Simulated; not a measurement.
# Zn2In4S8, r2SCAN: a self-consistent calculation at fixed positions

Program: an electronic-structure code (development build), plane waves with its own PAW datasets. The cell is a known structure type with other elements put in, then strained and with its atoms displaced. It was generated, and needn't be a real material.

## Input

Lengths are in Å, energies in eV and positions fractional. Keys for the starting density, mixing and convergence are left out.

```yaml
crystal:
  lattice:
    - [-0.140342, 5.072148, 5.305816]
    - [4.931752, -0.009075, 5.174549]
    - [5.003622, 5.012752, -0.080945]
  atoms:
    - { symbol: Zn, position: [0.003514, 0.977286, 0.022272] }
    - { symbol: Zn, position: [0.239233, 0.255475, 0.256792] }
    - { symbol: In, position: [0.632622, 0.611551, 0.631049] }
    - { symbol: In, position: [0.106748, 0.644596, 0.622968] }
    - { symbol: In, position: [0.632674, 0.631211, 0.117145] }
    - { symbol: In, position: [0.634941, 0.125073, 0.610551] }
    - { symbol: S, position: [0.380746, 0.386068, 0.420219] }
    - { symbol: S, position: [0.427587, 0.873755, 0.853483] }
    - { symbol: S, position: [0.365888, 0.395777, 0.855963] }
    - { symbol: S, position: [0.855277, 0.414938, 0.880354] }
    - { symbol: S, position: [0.835002, 0.376236, 0.3948] }
    - { symbol: S, position: [0.852145, 0.870788, 0.849066] }
    - { symbol: S, position: [0.369729, 0.859898, 0.386602] }
    - { symbol: S, position: [0.857466, 0.888207, 0.410753] }
kpoints:
  mp_grid: { grid: [3, 3, 3], shift: [0.5, 0.5, 0.0] }
magnetization:
  spin_polarized: false
scf:
  occupations: { method: fermi_dirac, width: 0.0179 }
  lower_state_search: "off"
hamiltonian:
  pseudopotentials: { kind: paw }
  xc: r2scan
basis:
  ecutwfc: 500
```

## Result

- Free energy: -36350.6958 eV per cell, -2596.4783 eV per atom (its zero depends on the PAW datasets)
- Energy extrapolated to zero smearing: -36350.6958 eV per cell
- Valence electrons: 124
- k-points at the start of the run: 14
- Spin: not polarised

Electrons near each atom are the smooth valence density's integral over a sphere (radii in Å: Zn 1.40, In 1.40, S 1.32). The spheres may overlap, only waves up to 11 Å⁻¹ are summed, and the values aren't ionic charges.

| Atom | Electrons |
|---|---|
| Zn 1 | 11.05 |
| Zn 2 | 11.21 |
| In 3 | 11.71 |
| In 4 | 11.90 |
| In 5 | 11.85 |
| In 6 | 12.16 |
| S 7 | 5.64 |
| S 8 | 5.61 |
| S 9 | 5.51 |
| S 10 | 5.64 |
| S 11 | 5.65 |
| S 12 | 5.72 |
| S 13 | 5.53 |
| S 14 | 5.75 |

Long-wave Fourier components of the smooth valence density, as the integral over the cell of the density times exp(-iG·r), in electrons:

| h k l | d, Å | Re | Im |
|---|---|---|---|
| 1 0 0 | 6.036 | -5.25 | 9.78 |
| 0 0 1 | 5.942 | -9.01 | 7.13 |
| 0 1 0 | 5.838 | -6.16 | 8.57 |
| 1 1 1 | 5.821 | -9.95 | -9.73 |
| 1 1 0 | 5.277 | -0.30 | 1.26 |
| 1 0 1 | 5.046 | -2.26 | -2.16 |
| 0 1 1 | 5.034 | -3.63 | 0.73 |
| 1 0 -1 | 3.720 | 19.0 | 1.71 |
| 2 1 1 | 3.664 | 19.8 | -0.96 |
| 0 1 -1 | 3.630 | 17.9 | 4.86 |
| 1 -1 0 | 3.588 | 18.7 | -2.26 |
| 1 2 1 | 3.570 | 18.7 | -2.21 |
| 1 1 2 | 3.541 | 19.4 | -0.09 |
| 2 1 0 | 3.205 | 19.5 | 21.6 |

This state isn't known to be the ground state.
